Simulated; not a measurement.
# InGeS4Li2, a composed functional: a self-consistent calculation at fixed positions

Program: an electronic-structure code (development build), plane waves with its own PAW datasets. The cell is a known structure type with other elements put in, then strained and with its atoms displaced. It was generated, and needn't be a real material.

## Input

Lengths are in Å, energies in eV and positions fractional. Keys for the starting density, mixing and convergence are left out.

```yaml
crystal:
  lattice:
    - [-3.189128, 3.206275, 3.80669]
    - [3.186304, -3.182815, 3.784599]
    - [3.167502, 3.161189, -3.786973]
  atoms:
    - { symbol: In, position: [0.00486, 0.020091, 0.009825] }
    - { symbol: Ge, position: [0.469995, 0.490678, 0.994342] }
    - { symbol: S, position: [0.460084, 0.44416, 0.611506] }
    - { symbol: S, position: [0.511537, 0.120982, 0.982128] }
    - { symbol: S, position: [0.854517, 0.834187, 0.370423] }
    - { symbol: S, position: [0.1379, 0.536033, 0.024029] }
    - { symbol: Li, position: [0.749608, 0.29084, 0.530975] }
    - { symbol: Li, position: [0.25432, 0.76871, 0.502059] }
kpoints:
  mp_grid: { grid: [2, 2, 3], shift: [0, 0, 0] }
magnetization:
  spin_polarized: false
scf:
  occupations: { method: methfessel_paxton, width: 0.0997 }
hamiltonian:
  pseudopotentials: { kind: paw }
  xc:
    exchange: pbe
    correlation: pbe
    exx: [{ coeff: 0.334, omega: 0.932 }, { coeff: 0.06 }]
basis:
  ecutwfc: 420
```

## Result

The hybrid ran on the mesh above. Its free energy and density were then corrected to a 4×4×4 mesh, by adding the change that a PBE run showed between the two meshes.

- Free energy: -13923.5768 eV per cell, -1740.4471 eV per atom (its zero depends on the PAW datasets)
- Valence electrons: 57
- k-points at the start of the run: 8
- Spin: not polarised

Electrons near each atom are the smooth valence density's integral over a sphere (radii in Å: In 1.40, Ge 1.40, S 1.32, Li 1.40). The spheres may overlap, only waves up to 11 Å⁻¹ are summed, and the values aren't ionic charges.

| Atom | Electrons |
|---|---|
| In 1 | 11.16 |
| Ge 2 | 13.74 |
| S 3 | 5.49 |
| S 4 | 5.41 |
| S 5 | 5.41 |
| S 6 | 5.52 |
| Li 7 | 2.96 |
| Li 8 | 3.15 |

Long-wave Fourier components of the smooth valence density, as its integral over the cell times exp(-iG·r), in electrons:

| h k l | d, Å | Re | Im |
|---|---|---|---|
| 1 0 0 | 4.893 | -4.62 | -3.16 |
| 1 0 -1 | 4.874 | -3.81 | -0.32 |
| 0 1 0 | 4.871 | -4.98 | -1.63 |
| 0 1 -1 | 4.864 | -5.41 | -1.15 |
| 1 -1 0 | 4.513 | 18.4 | 0.48 |
| 0 0 1 | 4.482 | 18.9 | -0.24 |
| 1 1 -1 | 3.796 | 8.38 | 0.84 |
| 1 -1 1 | 3.184 | 13.1 | 2.41 |
| 1 -1 -1 | 3.177 | 12.1 | 3.69 |
| 2 0 -1 | 2.912 | 20.0 | -4.28 |
| 1 1 0 | 2.902 | 18.2 | 8.33 |
| 0 2 -1 | 2.898 | 21.2 | -9.71 |
| 1 1 -2 | 2.891 | 18.5 | 8.52 |
| 2 -1 0 | 2.677 | -0.39 | 2.37 |

This state isn't known to be the ground state.
